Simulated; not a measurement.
# Pb2Bi2Br2O4, HSE06: a self-consistent calculation at fixed positions

Program: an electronic-structure code (development build), plane waves with its own PAW datasets. The cell is a known structure type with other elements put in, at an estimated volume. It was generated, and needn't be a real material.

## Input

Lengths are in Å, energies in eV and positions fractional. Keys for the starting density, mixing and convergence are left out.

```yaml
crystal:
  lattice:
    - [-5.759153, 0.0, 0.0]
    - [0.0, -5.705931, 0.0]
    - [2.879576, 0.0, 6.358403]
  atoms:
    - { symbol: Pb, position: [0.385, 0.75, 0.77] }
    - { symbol: Pb, position: [0.615, 0.25, 0.23] }
    - { symbol: Bi, position: [0.09, 0.75, 0.18] }
    - { symbol: Bi, position: [0.91, 0.25, 0.82] }
    - { symbol: Br, position: [0.75, 0.75, 0.5] }
    - { symbol: Br, position: [0.25, 0.25, 0.5] }
    - { symbol: O, position: [0.75, 0.0, 0.0] }
    - { symbol: O, position: [0.25, 0.5, 0.0] }
    - { symbol: O, position: [0.25, 0.0, 0.0] }
    - { symbol: O, position: [0.75, 0.5, 0.0] }
kpoints:
  mp_grid: { grid: [2, 2, 2], shift: [0, 0, 0] }
magnetization:
  spin_polarized: false
scf:
  occupations: { method: fermi_dirac }
hamiltonian:
  pseudopotentials: { kind: paw }
  xc: hse06
basis:
  ecutwfc: 420
```

## Result

The hybrid ran on the mesh above. Its free energy and density were then corrected to a 4×3×3 mesh, by adding the change that a PBE run showed between the two meshes.

- Free energy: -56460.3581 eV per cell, -5646.0358 eV per atom (its zero depends on the PAW datasets)
- Valence electrons: 96
- k-points at the start of the run: 6
- Spin: not polarised

Electrons near each atom are the smooth valence density's integral over a sphere (radii in Å: Pb 1.40, Bi 1.40, Br 1.40, O 0.95). The spheres may overlap, only waves up to 11 Å⁻¹ are summed, and the values aren't ionic charges.

| Atom | Electrons |
|---|---|
| Pb 1 | 11.78 |
| Pb 2 | 11.78 |
| Bi 3 | 12.56 |
| Bi 4 | 12.56 |
| Br 5 | 6.10 |
| Br 6 | 6.10 |
| O 7 | 5.61 |
| O 8 | 5.61 |
| O 9 | 5.61 |
| O 10 | 5.61 |

Long-wave Fourier components of the smooth valence density, as the integral over the cell of the density times exp(-iG·r), in electrons:

| h k l | d, Å | Re | Im |
|---|---|---|---|
| 0 0 1 | 6.358 | 24.8 | 0.00 |
| 1 0 0 | 5.246 | 3.15 | 0.00 |
| 1 0 -1 | 5.246 | 3.15 | 0.00 |
| 0 1 1 | 4.247 | -0.73 | 0.00 |
| 0 1 -1 | 4.247 | 0.73 | 0.00 |
| 1 1 0 | 3.862 | 14.4 | 0.00 |
| 1 1 -1 | 3.862 | -14.4 | 0.00 |
| 1 -1 0 | 3.862 | -14.4 | 0.00 |
| 1 -1 -1 | 3.862 | 14.4 | 0.00 |
| 1 0 1 | 3.414 | 7.22 | 0.00 |
| 1 0 -2 | 3.414 | 7.22 | 0.00 |
| 0 0 2 | 3.179 | -0.74 | 0.00 |
| 1 1 1 | 2.930 | 32.6 | 0.00 |
| 1 1 -2 | 2.930 | -32.6 | 0.00 |

This state isn't known to be the ground state.
